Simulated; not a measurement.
# Cs2Cu4Cl6, PBEsol: a self-consistent calculation at fixed positions

Program: an electronic-structure code (development build), plane waves with its own PAW datasets. The cell is strained, with displaced atoms. It was generated, and needn't be a real material.

## Input

Lengths are in Å, energies in eV and positions fractional. Keys for the starting density, mixing and convergence are left out.

```yaml
crystal:
  lattice:
    - [4.67123, 5.693412, -0.330291]
    - [4.902836, -5.878475, -0.034054]
    - [0.2146, 0.139421, -5.699454]
  atoms:
    - { symbol: Cs, position: [0.68759, 0.319267, 0.742551] }
    - { symbol: Cs, position: [0.320809, 0.674363, 0.23903] }
    - { symbol: Cu, position: [0.819785, 0.83145, 0.003515] }
    - { symbol: Cu, position: [0.163994, 0.170635, 0.506334] }
    - { symbol: Cu, position: [0.156107, 0.155008, 0.001051] }
    - { symbol: Cu, position: [0.826993, 0.839261, 0.50067] }
    - { symbol: Cl, position: [0.10403, 0.878964, 0.752041] }
    - { symbol: Cl, position: [0.889999, 0.107035, 0.252387] }
    - { symbol: Cl, position: [0.600091, 0.820707, 0.743099] }
    - { symbol: Cl, position: [0.402557, 0.174444, 0.242101] }
    - { symbol: Cl, position: [0.818074, 0.597339, 0.245066] }
    - { symbol: Cl, position: [0.17148, 0.407154, 0.739752] }
kpoints:
  mp_grid: { grid: [3, 3, 3], shift: [0.0, 0.5, 0.0] }
magnetization:
  spin_polarized: false
scf:
  occupations: { method: fermi_dirac, width: 0.036 }
  lower_state_search: "off"
hamiltonian:
  pseudopotentials: { kind: paw }
  xc: pbesol
basis:
  ecutwfc: 420
```

## Result

- Free energy: -43902.3742 eV per cell, -3658.5312 eV per atom (its zero depends on the PAW datasets)
- Energy extrapolated to zero smearing: -43902.3742 eV per cell
- Valence electrons: 136
- k-points at the start of the run: 14
- Spin: not polarised

Electrons near each atom are the smooth valence density's integral over a sphere (radii in Å: Cs 1.40, Cu 1.40, Cl 1.28). The spheres may overlap, only waves up to 11 Å⁻¹ are summed, and the values aren't ionic charges.

| Atom | Electrons |
|---|---|
| Cs 1 | 6.68 |
| Cs 2 | 6.68 |
| Cu 3 | 18.57 |
| Cu 4 | 18.55 |
| Cu 5 | 18.46 |
| Cu 6 | 18.72 |
| Cl 7 | 6.22 |
| Cl 8 | 6.26 |
| Cl 9 | 6.37 |
| Cl 10 | 6.26 |
| Cl 11 | 6.25 |
| Cl 12 | 6.24 |

Long-wave Fourier components of the smooth valence density, as its integral over the cell times exp(-iG·r), in electrons:

| h k l | d, Å | Re | Im |
|---|---|---|---|
| 0 1 0 | 7.517 | 35.5 | 0.77 |
| 1 0 0 | 7.212 | 34.5 | 2.43 |
| 1 -1 0 | 5.777 | 67.2 | 3.57 |
| 0 0 1 | 5.681 | -0.01 | 0.27 |
| 1 1 0 | 4.774 | -30.3 | -1.52 |
| 1 0 1 | 4.674 | 0.60 | 1.20 |
| 0 1 1 | 4.592 | 0.80 | 1.57 |
| 0 1 -1 | 4.475 | 0.88 | 1.94 |
| 1 0 -1 | 4.278 | -1.13 | -0.58 |
| 1 -1 1 | 4.161 | -2.45 | -2.06 |
| 1 -1 -1 | 3.949 | 2.41 | -0.92 |
| 1 1 1 | 3.802 | 1.45 | -2.02 |
| 0 2 0 | 3.759 | -35.8 | -0.60 |
| 1 -2 0 | 3.625 | 39.8 | 0.40 |

This state isn't known to be the ground state.
